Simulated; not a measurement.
# Gd2FeO5Ba, r2SCAN: a self-consistent calculation at fixed positions

Program: an electronic-structure code (development build), plane waves with its own PAW datasets. The cell is a known structure type with other elements put in, at an estimated volume. It was generated, and needn't be a real material.

## Input

Lengths are in Å, energies in eV and positions fractional. Keys for the starting density, mixing and convergence are left out.

```yaml
crystal:
  lattice:
    - [0.0, 5.94507542, 0.0]
    - [3.85613303, 0.0, 0.0]
    - [1.92806703, 2.97253771, -5.85364104]
  atoms:
    - { symbol: Gd, position: [0.2028, 0.2028, 0.5944] }
    - { symbol: Gd, position: [0.7972, 0.7972, 0.4056] }
    - { symbol: Fe, position: [0.0, 0.5, 0.0] }
    - { symbol: O, position: [0.3876, 0.6469, 0.7062] }
    - { symbol: O, position: [0.9062, 0.6469, 0.7062] }
    - { symbol: O, position: [0.6124, 0.3531, 0.2938] }
    - { symbol: O, position: [0.0938, 0.3531, 0.2938] }
    - { symbol: O, position: [0.0, 0.0, 0.0] }
    - { symbol: Ba, position: [0.5, 0.0, 0.0] }
kpoints:
  mp_grid: { grid: [4, 5, 3], shift: [0.5, 0.0, 0.0] }
magnetization:
  spin_polarized: false
scf:
  occupations: { method: gaussian, width: 0.0779 }
hamiltonian:
  pseudopotentials: { kind: paw }
  xc: r2scan
basis:
  ecutwfc: 500
```

## Result

- Free energy: -31981.0360 eV per cell, -3553.4484 eV per atom (its zero depends on the PAW datasets)
- Energy extrapolated to zero smearing: -31981.0061 eV per cell
- Valence electrons: 92
- k-points at the start of the run: 30 (the crystal's symmetry wasn't imposed)
- Spin: not polarised

Electrons near each atom are the smooth valence density's integral over a sphere (radii in Å: Gd 1.40, Fe 1.40, O 0.95, Ba 1.40). The spheres may overlap, only waves up to 11 Å⁻¹ are summed, and the values aren't ionic charges.

| Atom | Electrons |
|---|---|
| Gd 1 | 15.84 |
| Gd 2 | 15.84 |
| Fe 3 | 15.85 |
| O 4 | 5.65 |
| O 5 | 5.65 |
| O 6 | 5.65 |
| O 7 | 5.65 |
| O 8 | 5.77 |
| Ba 9 | 7.32 |

Long-wave Fourier components of the smooth valence density, as its integral over the cell times exp(-iG·r), in electrons:

| h k l | d, Å | Re | Im |
|---|---|---|---|
| 0 0 1 | 5.854 | -4.04 | 0.00 |
| 1 0 0 | 5.301 | 22.3 | 0.00 |
| 1 0 1 | 5.301 | 22.3 | 0.01 |
| 0 1 1 | 3.663 | -7.98 | 0.00 |
| 0 1 0 | 3.663 | -7.98 | 0.00 |
| 1 0 2 | 3.262 | -5.90 | -0.01 |
| 1 0 -1 | 3.262 | -5.90 | -0.01 |
| 1 1 1 | 3.235 | 10.4 | -0.02 |
| 1 -1 0 | 3.235 | 10.4 | -0.02 |
| 2 0 1 | 2.973 | 21.9 | 0.00 |
| 0 0 2 | 2.927 | 11.3 | 0.00 |
| 1 1 2 | 2.832 | -26.0 | 0.00 |
| 1 -1 -1 | 2.832 | -26.0 | 0.00 |
| 1 1 0 | 2.832 | -26.0 | 0.00 |

This state isn't known to be the ground state.
